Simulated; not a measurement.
# Ca4Ga4Pt4C, PBE: a self-consistent calculation at fixed positions

Program: an electronic-structure code (development build), plane waves with its own PAW datasets. The cell is a crystal's, with a point defect. It was generated, and needn't be a real material.

## Input

Lengths are in Å, energies in eV and positions fractional. Keys for the starting density, mixing and convergence are left out.

```yaml
crystal:
  lattice:
    - [7.424519, 0.001508, -0.000403]
    - [0.00093, 4.57309, -0.001343]
    - [-0.000426, -0.002304, 7.838293]
  atoms:
    - { symbol: Ca, position: [0.013425, 0.237414, 0.703808] }
    - { symbol: Ca, position: [0.465109, 0.72866, 0.185435] }
    - { symbol: Ca, position: [0.521066, 0.264823, 0.801182] }
    - { symbol: Ca, position: [0.987712, 0.727731, 0.316267] }
    - { symbol: Ga, position: [0.175959, 0.262087, 0.063666] }
    - { symbol: Ga, position: [0.306209, 0.735962, 0.59941] }
    - { symbol: Ga, position: [0.678162, 0.199544, 0.390966] }
    - { symbol: Ga, position: [0.833024, 0.773755, 0.933031] }
    - { symbol: Pt, position: [0.299891, 0.238862, 0.417166] }
    - { symbol: Pt, position: [0.188533, 0.767082, 0.89032] }
    - { symbol: Pt, position: [0.813834, 0.230414, 0.096819] }
    - { symbol: Pt, position: [0.71853, 0.761953, 0.600927] }
    - { symbol: C, position: [0.981853, 0.291664, 0.405136] }
kpoints:
  mp_grid: { grid: [3, 4, 3], shift: [0.0, 0.5, 0.0] }
magnetization:
  spin_polarized: false
scf:
  occupations: { method: fermi_dirac }
  lower_state_search: "off"
hamiltonian:
  pseudopotentials: { kind: paw }
  xc: pbe
basis:
  ecutwfc: 420
```

## Result

- Free energy: -72748.7822 eV per cell, -5596.0602 eV per atom (its zero depends on the PAW datasets)
- Energy extrapolated to zero smearing: -72748.6671 eV per cell
- Valence electrons: 168
- k-points at the start of the run: 18
- Spin: not polarised

Electrons near each atom are the smooth valence density's integral over a sphere (radii in Å: Ca 1.40, Ga 1.40, Pt 1.40, C 1.06). The spheres may overlap, only waves up to 11 Å⁻¹ are summed, and the values aren't ionic charges.

| Atom | Electrons |
|---|---|
| Ca 1 | 8.59 |
| Ca 2 | 8.40 |
| Ca 3 | 8.40 |
| Ca 4 | 8.74 |
| Ga 5 | 11.98 |
| Ga 6 | 12.04 |
| Ga 7 | 12.04 |
| Ga 8 | 12.08 |
| Pt 9 | 16.86 |
| Pt 10 | 17.03 |
| Pt 11 | 16.99 |
| Pt 12 | 16.90 |
| C 13 | 3.51 |

Long-wave Fourier components of the smooth valence density, as its integral over the cell times exp(-iG·r), in electrons:

| h k l | d, Å | Re | Im |
|---|---|---|---|
| 0 0 1 | 7.838 | -1.29 | 0.89 |
| 1 0 0 | 7.425 | 10.3 | -0.75 |
| 1 0 -1 | 5.391 | 14.3 | 0.74 |
| 1 0 1 | 5.390 | 23.4 | 0.82 |
| 0 1 0 | 4.573 | 5.69 | -2.75 |
| 0 1 -1 | 3.951 | 27.3 | 0.80 |
| 0 1 1 | 3.949 | -27.0 | 1.92 |
| 0 0 2 | 3.919 | 17.8 | 3.22 |
| 1 1 0 | 3.894 | 1.07 | 5.76 |
| 1 -1 0 | 3.893 | -0.46 | 6.18 |
| 2 0 0 | 3.712 | -37.3 | 3.80 |
| 1 1 -1 | 3.489 | 13.7 | -3.09 |
| 1 -1 1 | 3.487 | -1.10 | 4.19 |
| 1 1 1 | 3.487 | 12.1 | 0.30 |

This state isn't known to be the ground state.
